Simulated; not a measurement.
# Cd2Ta4, a composed functional: a self-consistent calculation at fixed positions

Program: an electronic-structure code (development build), plane waves with its own PAW datasets. The cell is a known structure type with other elements put in, at an estimated volume. It was generated, and needn't be a real material.

## Input

Lengths are in Å, energies in eV and positions fractional. Keys for the starting density, mixing and convergence are left out.

```yaml
crystal:
  lattice:
    - [0.0, 4.006719, 4.006719]
    - [4.006719, 0.0, 4.006719]
    - [4.006719, 4.006719, 0.0]
  atoms:
    - { symbol: Cd, position: [0.0, 0.0, 0.0] }
    - { symbol: Cd, position: [0.25, 0.25, 0.25] }
    - { symbol: Ta, position: [0.625, 0.625, 0.625] }
    - { symbol: Ta, position: [0.125, 0.625, 0.625] }
    - { symbol: Ta, position: [0.625, 0.625, 0.125] }
    - { symbol: Ta, position: [0.625, 0.125, 0.625] }
kpoints:
  mp_grid: { grid: [4, 4, 4], shift: [0.0, 0.0, 0.0] }
magnetization:
  spin_polarized: false
scf:
  occupations: { method: fermi_dirac }
  lower_state_search: "off"
hamiltonian:
  pseudopotentials: { kind: paw }
  xc: { exchange: { rpw86: 0.12, slater: 0.88 }, correlation: pbe }
basis:
  ecutwfc: 420
```

## Result

- Free energy: -54766.5471 eV per cell, -9127.7578 eV per atom (its zero depends on the PAW datasets)
- Energy extrapolated to zero smearing: -54766.4626 eV per cell
- Valence electrons: 92
- k-points at the start of the run: 8
- Spin: not polarised

Electrons near each atom are the smooth valence density's integral over a sphere (radii in Å: Cd 1.40, Ta 1.40). The spheres may overlap, only waves up to 11 Å⁻¹ are summed, and the values aren't ionic charges.

| Atom | Electrons |
|---|---|
| Cd 1 | 18.66 |
| Cd 2 | 18.66 |
| Ta 3 | 11.22 |
| Ta 4 | 11.22 |
| Ta 5 | 11.22 |
| Ta 6 | 11.22 |

Long-wave Fourier components of the smooth valence density, as its integral over the cell times exp(-iG·r), in electrons:

| h k l | d, Å | Re | Im |
|---|---|---|---|
| 0 0 1 | 4.627 | 3.17 | -3.17 |
| 0 1 0 | 4.627 | 3.17 | -3.17 |
| 1 0 0 | 4.627 | 3.17 | -3.17 |
| 1 1 1 | 4.627 | 3.17 | 3.17 |
| 0 1 -1 | 2.833 | 26.0 | 0.00 |
| 1 0 -1 | 2.833 | 26.0 | 0.00 |
| 1 1 2 | 2.833 | 26.0 | 0.00 |
| 1 2 1 | 2.833 | 26.0 | 0.00 |
| 1 -1 0 | 2.833 | 26.0 | 0.00 |
| 2 1 1 | 2.833 | 26.0 | 0.00 |
| 0 1 2 | 2.416 | 18.0 | 18.0 |
| 0 2 1 | 2.416 | 18.0 | 18.0 |
| 1 0 2 | 2.416 | 18.0 | 18.0 |
| 1 1 -1 | 2.416 | 18.0 | -18.0 |

This state isn't known to be the ground state.
